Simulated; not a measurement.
# Pt4Cd2Se6, PBE: a self-consistent calculation at fixed positions

Program: an electronic-structure code (development build), plane waves with its own PAW datasets. The cell is a known structure type with other elements put in, then strained and with its atoms displaced. It was generated, and needn't be a real material.

## Input

Lengths are in Å, energies in eV and positions fractional. Keys for the starting density, mixing and convergence are left out.

```yaml
crystal:
  lattice:
    - [7.325511, 0.037758, 0.029744]
    - [0.037758, 7.407192, 0.222255]
    - [0.021437, 0.160179, 5.271781]
  atoms:
    - { symbol: Pt, position: [0.026358, 0.990518, 0.057443] }
    - { symbol: Pt, position: [0.548974, 0.976988, 0.070103] }
    - { symbol: Pt, position: [0.997165, 0.537509, 0.980447] }
    - { symbol: Pt, position: [0.474001, 0.472324, 0.995035] }
    - { symbol: Cd, position: [0.349364, 0.672867, 0.355515] }
    - { symbol: Cd, position: [0.653778, 0.315554, 0.598015] }
    - { symbol: Se, position: [0.814902, 0.170912, 0.225068] }
    - { symbol: Se, position: [0.817455, 0.63815, 0.258418] }
    - { symbol: Se, position: [0.357246, 0.181221, 0.264275] }
    - { symbol: Se, position: [0.16845, 0.79565, 0.748363] }
    - { symbol: Se, position: [0.647047, 0.853304, 0.722611] }
    - { symbol: Se, position: [0.186734, 0.399796, 0.726993] }
kpoints:
  mp_grid: { grid: [3, 3, 4], shift: [0.5, 0.5, 0.5] }
magnetization:
  spin_polarized: false
scf:
  occupations: { method: fermi_dirac }
  lower_state_search: "off"
hamiltonian:
  pseudopotentials: { kind: paw }
  xc: pbe
basis:
  ecutwfc: 420
```

## Result

- Free energy: -99411.6090 eV per cell, -8284.3008 eV per atom (its zero depends on the PAW datasets)
- Energy extrapolated to zero smearing: -99411.4611 eV per cell
- Valence electrons: 208
- k-points at the start of the run: 18
- Spin: not polarised

Electrons near each atom are the smooth valence density's integral over a sphere (radii in Å: Pt 1.40, Cd 1.40, Se 1.40). The spheres may overlap, only waves up to 11 Å⁻¹ are summed, and the values aren't ionic charges.

| Atom | Electrons |
|---|---|
| Pt 1 | 16.94 |
| Pt 2 | 17.14 |
| Pt 3 | 17.39 |
| Pt 4 | 16.78 |
| Cd 5 | 18.66 |
| Cd 6 | 18.65 |
| Se 7 | 15.17 |
| Se 8 | 15.23 |
| Se 9 | 14.97 |
| Se 10 | 14.99 |
| Se 11 | 15.06 |
| Se 12 | 15.18 |

Long-wave Fourier components of the smooth valence density, as its integral over the cell times exp(-iG·r), in electrons:

| h k l | d, Å | Re | Im |
|---|---|---|---|
| 0 1 0 | 7.397 | -10.6 | 5.89 |
| 1 0 0 | 7.325 | -13.7 | 0.87 |
| 0 0 1 | 5.264 | 28.8 | -13.1 |
| 1 1 0 | 5.231 | 8.43 | 21.0 |
| 1 -1 0 | 5.179 | -14.0 | 2.94 |
| 0 1 1 | 4.417 | 1.68 | -8.24 |
| 1 0 1 | 4.291 | 25.4 | 4.50 |
| 1 0 -1 | 4.260 | 6.55 | -6.39 |
| 0 1 -1 | 4.172 | 16.6 | 17.0 |
| 1 1 1 | 3.803 | -26.1 | 3.14 |
| 1 -1 -1 | 3.762 | 16.6 | 6.29 |
| 0 2 0 | 3.698 | 3.12 | 0.76 |
| 2 0 0 | 3.663 | -0.13 | -7.65 |
| 1 -1 1 | 3.626 | 2.51 | -4.85 |

This state isn't known to be the ground state.
